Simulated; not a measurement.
# Ga2O6La2, r2SCAN: a self-consistent calculation at fixed positions

Program: an electronic-structure code (development build), plane waves with its own PAW datasets. The cell is a slab in vacuum. It was generated, and needn't be a real material.

## Input

Lengths are in Å, energies in eV and positions fractional. Keys for the starting density, mixing and convergence are left out.

```yaml
crystal:
  lattice:
    - [5.537149, 0.0, 0.0]
    - [2.625492, -4.726135, 0.0]
    - [0.0, 0.0, 16.317551]
  atoms:
    - { symbol: Ga, position: [0.322541, 0.288737, 0.252776] }
    - { symbol: Ga, position: [0.663784, 0.636224, 0.11751] }
    - { symbol: O, position: [0.5012, 0.913282, 0.193513] }
    - { symbol: O, position: [0.746647, 0.860472, 0.045619] }
    - { symbol: O, position: [0.023208, 0.450443, 0.168867] }
    - { symbol: O, position: [0.797892, 0.334693, 0.019867] }
    - { symbol: O, position: [0.530982, 0.420308, 0.181753] }
    - { symbol: O, position: [0.269458, 0.816489, 0.050173] }
    - { symbol: La, position: [0.308488, 0.288834, 0.036487] }
    - { symbol: La, position: [0.987828, 0.952884, 0.185976] }
kpoints:
  mp_grid: { grid: [4, 4, 1], shift: [0.0, 0.5, 0.0] }
magnetization:
  spin_polarized: false
scf:
  occupations: { method: cold, width: 0.0613 }
  lower_state_search: "off"
hamiltonian:
  pseudopotentials: { kind: paw }
  xc: r2scan
basis:
  ecutwfc: 500
```

## Result

- Free energy: -23525.3100 eV per cell, -2352.5310 eV per atom (its zero depends on the PAW datasets)
- Energy extrapolated to zero smearing: -23525.3103 eV per cell
- Valence electrons: 84
- k-points at the start of the run: 8
- Spin: not polarised

Electrons near each atom are the smooth valence density's integral over a sphere (radii in Å: Ga 1.40, O 0.95, La 1.40). The spheres may overlap, only waves up to 11 Å⁻¹ are summed, and the values aren't ionic charges.

| Atom | Electrons |
|---|---|
| Ga 1 | 12.23 |
| Ga 2 | 13.18 |
| O 3 | 5.73 |
| O 4 | 5.59 |
| O 5 | 5.74 |
| O 6 | 5.43 |
| O 7 | 5.69 |
| O 8 | 5.51 |
| La 9 | 8.00 |
| La 10 | 8.01 |

Long-wave Fourier components of the smooth valence density, as its integral over the cell times exp(-iG·r), in electrons:

| h k l | d, Å | Re | Im |
|---|---|---|---|
| 0 0 1 | 16.318 | 48.4 | -53.9 |
| 0 0 2 | 8.159 | -5.00 | -43.8 |
| 0 0 3 | 5.439 | -11.0 | -6.29 |
| 1 0 0 | 4.840 | -10.7 | -0.72 |
| 0 1 0 | 4.726 | -7.24 | -3.85 |
| 1 1 0 | 4.714 | -11.6 | -2.54 |
| 1 0 1 | 4.641 | -8.01 | 14.9 |
| 1 0 -1 | 4.641 | -0.51 | -1.82 |
| 0 1 1 | 4.540 | -8.03 | 9.14 |
| 0 1 -1 | 4.540 | -0.45 | -1.14 |
| 1 1 1 | 4.529 | -2.20 | 2.66 |
| 1 1 -1 | 4.529 | -3.88 | -17.0 |
| 1 0 2 | 4.163 | 11.7 | 14.3 |
| 1 0 -2 | 4.163 | -4.37 | 4.93 |

This state isn't known to be the ground state.
